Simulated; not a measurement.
# Ga5Nb2Ge, PBE: a self-consistent calculation at fixed positions

Program: an electronic-structure code (development build), plane waves with its own PAW datasets. The cell is a crystal's, with a point defect. It was generated, and needn't be a real material.

## Input

Lengths are in Å, energies in eV and positions fractional. Keys for the starting density, mixing and convergence are left out.

```yaml
crystal:
  lattice:
    - [-1.871108, 1.875498, 4.273109]
    - [3.692514, -0.011838, -0.016419]
    - [1.847431, 5.495128, -4.226412]
  atoms:
    - { symbol: Ga, position: [0.241503, 0.496609, 0.24867] }
    - { symbol: Ga, position: [0.749107, 0.499259, 0.743166] }
    - { symbol: Nb, position: [0.004117, 0.006718, 0.004556] }
    - { symbol: Nb, position: [0.497078, 0.999187, 0.500206] }
    - { symbol: Ga, position: [0.11671, 0.246797, 0.625336] }
    - { symbol: Ge, position: [0.618928, 0.241827, 0.121133] }
    - { symbol: Ga, position: [0.372297, 0.748882, 0.867342] }
    - { symbol: Ga, position: [0.87058, 0.744867, 0.374094] }
kpoints:
  mp_grid: { grid: [4, 5, 3], shift: [0.0, 0.0, 0.0] }
magnetization:
  spin_polarized: false
scf:
  occupations: { method: fermi_dirac }
  lower_state_search: "off"
hamiltonian:
  pseudopotentials: { kind: paw }
  xc: pbe
basis:
  ecutwfc: 420
```

## Result

- Free energy: -32315.5786 eV per cell, -4039.4473 eV per atom (its zero depends on the PAW datasets)
- Energy extrapolated to zero smearing: -32315.5248 eV per cell
- Valence electrons: 105
- k-points at the start of the run: 31
- Spin: not polarised

Electrons near each atom are the smooth valence density's integral over a sphere (radii in Å: Ga 1.40, Nb 1.40, Ge 1.40). The spheres may overlap, only waves up to 11 Å⁻¹ are summed, and the values aren't ionic charges.

| Atom | Electrons |
|---|---|
| Ga 1 | 12.47 |
| Ga 2 | 12.45 |
| Nb 3 | 11.59 |
| Nb 4 | 11.60 |
| Ga 5 | 12.46 |
| Ge 6 | 13.28 |
| Ga 7 | 12.44 |
| Ga 8 | 12.45 |

Long-wave Fourier components of the smooth valence density, as its integral over the cell times exp(-iG·r), in electrons:

| h k l | d, Å | Re | Im |
|---|---|---|---|
| 0 0 1 | 6.732 | 0.06 | -0.35 |
| 1 0 0 | 4.522 | -0.03 | 0.29 |
| 1 0 -1 | 4.253 | -3.52 | -0.35 |
| 1 -1 -1 | 3.398 | -3.37 | 0.01 |
| 1 0 1 | 3.397 | -3.95 | -0.74 |
| 0 1 0 | 3.376 | -3.51 | -1.19 |
| 0 0 2 | 3.366 | -4.42 | -2.15 |
| 1 -1 0 | 3.257 | -1.15 | -0.21 |
| 0 1 1 | 3.232 | 0.03 | -1.51 |
| 1 0 -2 | 3.074 | -1.30 | 0.72 |
| 1 -1 -2 | 2.850 | 1.03 | -1.13 |
| 0 1 -1 | 2.842 | 1.29 | -0.92 |
| 1 -1 1 | 2.617 | -5.79 | -0.15 |
| 0 1 2 | 2.600 | -5.83 | -1.74 |

This state isn't known to be the ground state.
